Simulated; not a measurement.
# InSiTe3, r2SCAN: a self-consistent calculation at fixed positions

Program: an electronic-structure code (development build), plane waves with its own PAW datasets. The cell is disordered. It was generated, and needn't be a real material.

## Input

Lengths are in Å, energies in eV and positions fractional. Keys for the starting density, mixing and convergence are left out.

```yaml
crystal:
  lattice:
    - [7.480157, -0.156987, -0.178544]
    - [1.157903, 7.055375, 1.38168]
    - [0.651411, 0.52407, 6.315002]
  atoms:
    - { symbol: In, position: [0.245527, 0.201053, 0.564408] }
    - { symbol: Si, position: [0.197117, 0.912869, 0.178202] }
    - { symbol: Te, position: [0.384519, 0.519729, 0.933286] }
    - { symbol: Te, position: [0.866362, 0.651731, 0.624201] }
    - { symbol: Te, position: [0.699078, 0.004278, 0.019815] }
kpoints:
  mp_grid: { grid: [3, 3, 3], shift: [0.0, 0.5, 0.0] }
magnetization:
  spin_polarized: false
scf:
  occupations: { method: fermi_dirac }
  lower_state_search: "off"
hamiltonian:
  pseudopotentials: { kind: paw }
  xc: r2scan
basis:
  ecutwfc: 500
```

## Result

- Free energy: -27227.5408 eV per cell, -5445.5082 eV per atom (its zero depends on the PAW datasets)
- Energy extrapolated to zero smearing: -27227.4130 eV per cell
- Valence electrons: 65
- k-points at the start of the run: 14
- Spin: not polarised

Electrons near each atom are the smooth valence density's integral over a sphere (radii in Å: In 1.40, Si 1.40, Te 1.40). The spheres may overlap, only waves up to 11 Å⁻¹ are summed, and the values aren't ionic charges.

| Atom | Electrons |
|---|---|
| In 1 | 11.13 |
| Si 2 | 2.39 |
| Te 3 | 13.82 |
| Te 4 | 13.78 |
| Te 5 | 13.79 |

Long-wave Fourier components of the smooth valence density, as the integral over the cell of the density times exp(-iG·r), in electrons:

| h k l | d, Å | Re | Im |
|---|---|---|---|
| 1 0 0 | 7.410 | -4.38 | 0.55 |
| 0 1 0 | 6.934 | -2.24 | 3.82 |
| 0 0 1 | 6.103 | 7.69 | 15.4 |
| 1 1 0 | 5.388 | -14.0 | 16.7 |
| 0 1 1 | 5.380 | 1.31 | -9.83 |
| 1 0 1 | 4.808 | -18.1 | 7.88 |
| 1 -1 0 | 4.790 | 15.9 | 4.21 |
| 1 1 1 | 4.643 | 21.5 | 10.5 |
| 1 0 -1 | 4.619 | -18.7 | 3.66 |
| 1 -1 -1 | 4.112 | -12.3 | 19.4 |
| 0 1 -1 | 4.057 | 6.82 | 13.7 |
| 2 0 0 | 3.705 | -18.6 | 13.8 |
| 1 1 -1 | 3.623 | 22.3 | 24.8 |
| 1 -1 1 | 3.498 | -1.51 | 34.2 |

This state isn't known to be the ground state.
